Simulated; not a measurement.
# PrAs, a composed functional: a self-consistent calculation at fixed positions

Program: an electronic-structure code (development build), plane waves with its own PAW datasets. The cell is a known structure type with other elements put in, then strained and with its atoms displaced. It was generated, and needn't be a real material.

## Input

Lengths are in Å, energies in eV and positions fractional. Keys for the starting density, mixing and convergence are left out.

```yaml
crystal:
  lattice:
    - [-0.049117, 2.825744, 3.000607]
    - [3.119973, -0.057638, 3.009128]
    - [3.12215, 2.836441, -0.059814]
  atoms:
    - { symbol: Pr, position: [0.981359, 0.036728, 0.013679] }
    - { symbol: As, position: [0.496497, 0.495532, 0.485547] }
kpoints:
  mp_grid: { grid: [5, 5, 5], shift: [0.5, 0.5, 0.0] }
magnetization:
  spin_polarized: false
scf:
  occupations: { method: fermi_dirac }
  lower_state_search: "off"
hamiltonian:
  pseudopotentials: { kind: paw }
  xc: { exchange: slater, correlation: pbe }
basis:
  ecutwfc: 420
```

## Result

- Free energy: -11423.7994 eV per cell, -5711.8997 eV per atom (its zero depends on the PAW datasets)
- Energy extrapolated to zero smearing: -11423.5772 eV per cell
- Valence electrons: 28
- k-points at the start of the run: 63
- Spin: not polarised

Electrons near each atom are the smooth valence density's integral over a sphere (radii in Å: Pr 1.40, As 1.40). The spheres may overlap, only waves up to 11 Å⁻¹ are summed, and the values aren't ionic charges.

| Atom | Electrons |
|---|---|
| Pr 1 | 10.37 |
| As 2 | 14.12 |

Long-wave Fourier components of the smooth valence density, as its integral over the cell times exp(-iG·r), in electrons:

| h k l | d, Å | Re | Im |
|---|---|---|---|
| 0 1 0 | 3.499 | -4.50 | -1.86 |
| 0 0 1 | 3.499 | -4.31 | -1.59 |
| 1 0 0 | 3.479 | -4.38 | 0.54 |
| 1 1 1 | 3.407 | -4.38 | -2.84 |
| 0 1 1 | 3.145 | 15.9 | -0.59 |
| 1 1 0 | 3.034 | 15.7 | -0.12 |
| 1 0 1 | 2.859 | 14.7 | 1.25 |
| 1 0 -1 | 2.202 | 10.9 | 0.10 |
| 1 2 1 | 2.165 | 10.3 | 0.04 |
| 1 -1 0 | 2.133 | 10.3 | 0.95 |
| 0 1 -1 | 2.105 | 10.2 | -0.87 |
| 1 1 2 | 2.099 | 9.90 | 0.93 |
| 2 1 1 | 2.057 | 9.81 | 0.97 |
| 1 -1 -1 | 1.886 | -4.81 | 1.48 |

This state isn't known to be the ground state.
